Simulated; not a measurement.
# Na, a composed functional: a self-consistent calculation at fixed positions

Program: an electronic-structure code (development build), plane waves with its own PAW datasets. The cell is a known structure type with other elements put in, at an estimated volume. It was generated, and needn't be a real material.

## Input

Lengths are in Å, energies in eV and positions fractional. Keys for the starting density, mixing and convergence are left out.

```yaml
crystal:
  lattice:
    - [-1.916988, 1.916988, 1.578353]
    - [1.916988, -1.916988, 1.578353]
    - [1.916988, 1.916988, -1.578353]
  atoms:
    - { symbol: Na, position: [0.0, 0.0, 0.0] }
kpoints:
  mp_grid: { grid: [7, 7, 7], shift: [0.0, 0.0, 0.0] }
magnetization:
  spin_polarized: false
scf:
  occupations: { method: fermi_dirac }
  lower_state_search: "off"
hamiltonian:
  pseudopotentials: { kind: paw }
  xc: { exchange: { rpbe: 0.44, slater: 0.56 }, correlation: pbesol }
basis:
  ecutwfc: 420
```

## Result

- Free energy: -1471.6376 eV per cell, -1471.6376 eV per atom (its zero depends on the PAW datasets)
- Energy extrapolated to zero smearing: -1471.6341 eV per cell
- Valence electrons: 9
- k-points at the start of the run: 40
- Spin: not polarised

Electrons near each atom are the smooth valence density's integral over a sphere (radii in Å: Na 1.40). The spheres may overlap, only waves up to 11 Å⁻¹ are summed, and the values aren't ionic charges.

| Atom | Electrons |
|---|---|
| Na 1 | 8.37 |

Long-wave Fourier components of the smooth valence density, as its integral over the cell times exp(-iG·r), in electrons:

| h k l | d, Å | Re | Im |
|---|---|---|---|
| 0 0 1 | 2.711 | 6.33 | 0.00 |
| 1 -1 0 | 2.711 | 6.33 | 0.00 |
| 1 0 0 | 2.437 | 6.02 | 0.00 |
| 0 1 0 | 2.437 | 6.02 | 0.00 |
| 0 1 -1 | 2.437 | 6.02 | 0.00 |
| 1 0 -1 | 2.437 | 6.02 | 0.00 |
| 1 -1 1 | 1.917 | 5.15 | 0.00 |
| 1 -1 -1 | 1.917 | 5.15 | 0.00 |
| 1 1 -1 | 1.578 | 4.25 | 0.00 |
| 1 0 -2 | 1.507 | 4.01 | 0.00 |
| 0 1 1 | 1.507 | 4.01 | 0.00 |
| 0 1 -2 | 1.507 | 4.01 | 0.00 |
| 1 0 1 | 1.507 | 4.01 | 0.00 |
| 1 -2 0 | 1.507 | 4.01 | 0.00 |

This state isn't known to be the ground state.
